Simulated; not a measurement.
# GeCr, r2SCAN: a self-consistent calculation at fixed positions

Program: an electronic-structure code (development build), plane waves with its own PAW datasets. The cell is a known structure type with other elements put in, then strained and with its atoms displaced. It was generated, and needn't be a real material.

## Input

Lengths are in Å, energies in eV and positions fractional. Keys for the starting density, mixing and convergence are left out.

```yaml
crystal:
  lattice:
    - [-0.028668, 2.080825, 2.06034]
    - [2.146951, -0.034052, 2.065724]
    - [2.260486, 2.199744, -0.147587]
  atoms:
    - { symbol: Ge, position: [0.564923, 0.542488, 0.38121] }
    - { symbol: Cr, position: [0.045769, 0.014987, 0.990692] }
kpoints:
  mp_grid: { grid: [7, 7, 7], shift: [0.5, 0.5, 0.5] }
magnetization:
  spin_polarized: false
scf:
  occupations: { method: gaussian, width: 0.1206 }
  lower_state_search: "off"
hamiltonian:
  pseudopotentials: { kind: paw }
  xc: r2scan
basis:
  ecutwfc: 500
```

## Result

- Free energy: -7680.4651 eV per cell, -3840.2325 eV per atom (its zero depends on the PAW datasets)
- Energy extrapolated to zero smearing: -7680.4520 eV per cell
- Valence electrons: 28
- k-points at the start of the run: 172
- Spin: not polarised

Electrons near each atom are the smooth valence density's integral over a sphere (radii in Å: Ge 1.40, Cr 1.40). The spheres may overlap, only waves up to 11 Å⁻¹ are summed, and the values aren't ionic charges.

| Atom | Electrons |
|---|---|
| Ge 1 | 14.97 |
| Cr 2 | 15.24 |

Long-wave Fourier components of the smooth valence density, as its integral over the cell times exp(-iG·r), in electrons:

| h k l | d, Å | Re | Im |
|---|---|---|---|
| 0 0 1 | 2.652 | 2.11 | -5.69 |
| 0 1 0 | 2.477 | -0.10 | 1.52 |
| 1 0 0 | 2.464 | -0.01 | 1.10 |
| 1 1 1 | 2.420 | -0.81 | -3.21 |
| 0 1 1 | 2.213 | 14.4 | 3.38 |
| 1 0 1 | 2.152 | 14.3 | 0.94 |
| 1 1 0 | 2.130 | 12.6 | -7.43 |
| 1 0 -1 | 1.585 | 6.98 | -7.07 |
| 1 1 2 | 1.571 | 8.66 | 3.03 |
| 0 1 -1 | 1.569 | 7.83 | -5.71 |
| 1 -1 0 | 1.516 | 10.1 | -1.67 |
| 1 2 1 | 1.488 | 9.49 | -2.87 |
| 2 1 1 | 1.464 | 8.66 | -4.26 |
| 0 1 2 | 1.374 | 2.17 | -4.68 |

This state isn't known to be the ground state.
